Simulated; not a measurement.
# TmF3Rb, LDA +U with spin-orbit coupling: a self-consistent calculation at fixed positions

Program: an electronic-structure code (development build), plane waves with its own PAW datasets. The cell is a known structure type with other elements put in, at an estimated volume, with no exact symmetry. It was generated, and needn't be a real material.

## Input

Lengths are in Å, energies in eV and positions fractional. Keys for the starting density, mixing and convergence are left out.

```yaml
crystal:
  lattice:
    - [4.74047751, 0.0, 0.0]
    - [0.0, 4.74047751, 0.0]
    - [0.0, 0.0, 4.74047751]
  atoms:
    - { symbol: Tm, position: [0.997596971, 0.999411335, 0.003127245] }
    - { symbol: F, position: [0.508963772, 0.991838144, 0.991812014] }
    - { symbol: F, position: [0.005631315, 0.518323994, 0.997582986] }
    - { symbol: F, position: [0.98475839, 0.996602131, 0.49530794] }
    - { symbol: Rb, position: [0.488863195, 0.512682762, 0.506036001] }
kpoints:
  mp_grid: { grid: [4, 4, 4], shift: [0.0, 0.0, 0.0] }
magnetization:
  noncollinear: true
  spin_orbit: true
scf:
  occupations: { method: fermi_dirac, width: 0.027 }
hamiltonian:
  pseudopotentials: { kind: paw_fr }
  xc: lda
  hubbard:
    projectors: all-electron-ortho-atomic
    sites: [{ species: Tm, l: f, u: 5.23, j: 0.43 }]
basis:
  ecutwfc: 420
```

## Result

- Free energy: -18255.5861 eV per cell, -3651.1172 eV per atom (its zero depends on the PAW datasets)
- Energy extrapolated to zero smearing: -18255.5686 eV per cell
- Valence electrons: 53
- k-points at the start of the run: 36
- Spin: spinor wavefunctions, with every site's spin moment under 0.01 μB

Electrons near each atom are the smooth valence density's integral over a sphere (radii in Å: Tm 1.40, F 0.96, Rb 1.40). The spheres may overlap, only waves up to 11 Å⁻¹ are summed, and the values aren't ionic charges.

| Atom | Electrons |
|---|---|
| Tm 1 | 20.84 |
| F 2 | 6.65 |
| F 3 | 6.65 |
| F 4 | 6.65 |
| Rb 5 | 7.44 |

Eigenvalues of the Hubbard occupation matrices (spin and orbital together):

- Tm 1 4f: 0.39 0.39 1.00 1.00 1.00 1.00 1.00 1.00 1.00 1.00 1.00 1.00 1.00 1.00

Long-wave Fourier components of the smooth valence density, as its integral over the cell times exp(-iG·r), in electrons:

| h k l | d, Å | Re | Im |
|---|---|---|---|
| 0 0 1 | 4.740 | 19.3 | 0.10 |
| 0 1 0 | 4.740 | 19.4 | 1.80 |
| 1 0 0 | 4.740 | 19.3 | 0.61 |
| 0 1 1 | 3.352 | 15.7 | 0.06 |
| 0 1 -1 | 3.352 | 15.7 | 1.00 |
| 1 0 1 | 3.352 | 15.7 | -0.75 |
| 1 0 -1 | 3.352 | 15.7 | 1.04 |
| 1 1 0 | 3.352 | 15.7 | 1.86 |
| 1 -1 0 | 3.352 | 15.7 | 1.50 |
| 1 1 1 | 2.737 | -4.15 | -0.15 |
| 1 1 -1 | 2.737 | -4.18 | 1.17 |
| 1 -1 1 | 2.737 | -4.18 | -1.28 |
| 1 -1 -1 | 2.737 | -4.13 | 0.04 |
| 0 0 2 | 2.370 | 30.5 | 0.15 |

A later search on this cell and these settings reached a lower state, so the state above isn't the ground state. An open f shell has many self-consistent states, and a run often ends in a higher one.
